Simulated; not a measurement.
# Pt4H4, a composed functional: a self-consistent calculation at fixed positions

Program: an electronic-structure code (development build), plane waves with its own PAW datasets. The cell is a known structure type with other elements put in, then strained and with its atoms displaced. It was generated, and needn't be a real material.

## Input

Lengths are in Å, energies in eV and positions fractional. Keys for the starting density, mixing and convergence are left out.

```yaml
crystal:
  lattice:
    - [5.368401, 0.059254, 0.068855]
    - [0.055789, 4.800781, -0.032635]
    - [0.041858, -0.021071, 3.206272]
  atoms:
    - { symbol: Pt, position: [0.191895, 0.009018, 0.282169] }
    - { symbol: Pt, position: [0.811403, 0.967114, 0.78436] }
    - { symbol: Pt, position: [0.704967, 0.50975, 0.785082] }
    - { symbol: Pt, position: [0.280566, 0.516353, 0.256887] }
    - { symbol: H, position: [0.58558, 0.2118, 0.231644] }
    - { symbol: H, position: [0.387004, 0.785169, 0.759591] }
    - { symbol: H, position: [0.100525, 0.299766, 0.766521] }
    - { symbol: H, position: [0.877343, 0.682719, 0.183488] }
kpoints:
  mp_grid: { grid: [4, 4, 6], shift: [0.0, 0.0, 0.0] }
magnetization:
  spin_polarized: false
scf:
  occupations: { method: fermi_dirac, width: 0.0115 }
  lower_state_search: "off"
hamiltonian:
  pseudopotentials: { kind: paw }
  xc: { exchange: rpbe, correlation: pbe }
basis:
  ecutwfc: 420
```

## Result

- Free energy: -50205.2451 eV per cell, -6275.6556 eV per atom (its zero depends on the PAW datasets)
- Energy extrapolated to zero smearing: -50205.2440 eV per cell
- Valence electrons: 76
- k-points at the start of the run: 52
- Spin: not polarised

Electrons near each atom are the smooth valence density's integral over a sphere (radii in Å: Pt 1.40, H 0.66). The spheres may overlap, only waves up to 11 Å⁻¹ are summed, and the values aren't ionic charges.

| Atom | Electrons |
|---|---|
| Pt 1 | 17.20 |
| Pt 2 | 17.26 |
| Pt 3 | 17.22 |
| Pt 4 | 17.13 |
| H 5 | 0.53 |
| H 6 | 0.55 |
| H 7 | 0.54 |
| H 8 | 0.62 |

Long-wave Fourier components of the smooth valence density, as its integral over the cell times exp(-iG·r), in electrons:

| h k l | d, Å | Re | Im |
|---|---|---|---|
| 1 0 0 | 5.366 | 3.92 | -0.47 |
| 0 1 0 | 4.800 | -0.43 | 4.52 |
| 1 1 0 | 3.619 | 11.8 | 0.06 |
| 1 -1 0 | 3.537 | 16.7 | -0.43 |
| 0 0 1 | 3.205 | 2.65 | -0.27 |
| 1 0 1 | 2.784 | -36.5 | 6.11 |
| 1 0 -1 | 2.721 | 35.1 | 6.95 |
| 2 0 0 | 2.683 | -30.8 | -1.15 |
| 0 1 -1 | 2.683 | 0.44 | 0.72 |
| 0 1 1 | 2.649 | -3.85 | 0.76 |
| 1 -1 1 | 2.408 | 1.26 | 3.99 |
| 1 1 1 | 2.408 | 1.28 | -0.30 |
| 0 2 0 | 2.400 | 31.2 | -0.43 |
| 1 1 -1 | 2.391 | -1.45 | 2.93 |

This state isn't known to be the ground state.
